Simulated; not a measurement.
# Sb2I6, PBE: a self-consistent calculation at fixed positions

Program: an electronic-structure code (development build), plane waves with its own PAW datasets. The cell is a crystal's, with a point defect. It was generated, and needn't be a real material.

## Input

Lengths are in Å, energies in eV and positions fractional. Keys for the starting density, mixing and convergence are left out.

```yaml
crystal:
  lattice:
    - [3.835865, 6.969752, 0.268843]
    - [-3.550913, 6.805235, 0.139357]
    - [0.025616, -4.372162, 6.65386]
  atoms:
    - { symbol: Sb, position: [0.141944, 0.242562, 0.56286] }
    - { symbol: I, position: [0.804785, 0.815782, 0.44928] }
    - { symbol: I, position: [0.453144, 0.083262, 0.24356] }
    - { symbol: I, position: [0.707653, 0.405599, 0.225405] }
    - { symbol: I, position: [0.066735, 0.758615, 0.263208] }
    - { symbol: I, position: [0.508136, 0.968822, 0.781293] }
    - { symbol: I, position: [0.24826, 0.599906, 0.756569] }
    - { symbol: Sb, position: [0.893208, 0.283168, 0.747357] }
kpoints:
  mp_grid: { grid: [3, 3, 3], shift: [0.0, 0.5, 0.5] }
magnetization:
  spin_polarized: false
scf:
  occupations: { method: fermi_dirac }
  lower_state_search: "off"
hamiltonian:
  pseudopotentials: { kind: paw }
  xc: pbe
basis:
  ecutwfc: 420
```

## Result

- Free energy: -58043.8220 eV per cell, -7255.4778 eV per atom (its zero depends on the PAW datasets)
- Energy extrapolated to zero smearing: -58043.6997 eV per cell
- Valence electrons: 132
- k-points at the start of the run: 14
- Spin: not polarised

Electrons near each atom are the smooth valence density's integral over a sphere (radii in Å: Sb 1.40, I 1.40). The spheres may overlap, only waves up to 11 Å⁻¹ are summed, and the values aren't ionic charges.

| Atom | Electrons |
|---|---|
| Sb 1 | 12.97 |
| I 2 | 14.95 |
| I 3 | 15.03 |
| I 4 | 15.02 |
| I 5 | 15.03 |
| I 6 | 15.04 |
| I 7 | 15.03 |
| Sb 8 | 12.88 |

Long-wave Fourier components of the smooth valence density, as its integral over the cell times exp(-iG·r), in electrons:

| h k l | d, Å | Re | Im |
|---|---|---|---|
| 0 0 1 | 6.778 | -21.3 | -1.68 |
| 1 0 0 | 6.404 | 3.94 | 1.78 |
| 1 1 -1 | 6.394 | 2.06 | 0.07 |
| 0 1 0 | 6.097 | 7.63 | -1.37 |
| 1 1 0 | 5.862 | -16.6 | 6.64 |
| 0 1 -1 | 5.413 | -13.9 | 0.78 |
| 1 0 -1 | 5.401 | -33.9 | -3.49 |
| 1 0 1 | 4.151 | 0.63 | -0.06 |
| 0 1 1 | 3.977 | 3.51 | -4.92 |
| 1 1 -2 | 3.973 | -1.23 | 1.82 |
| 2 1 -1 | 3.967 | -4.31 | 0.62 |
| 1 2 -1 | 3.822 | -8.43 | -2.35 |
| 1 -1 0 | 3.689 | -22.5 | -5.02 |
| 1 1 1 | 3.597 | 24.8 | -6.04 |

This state isn't known to be the ground state.
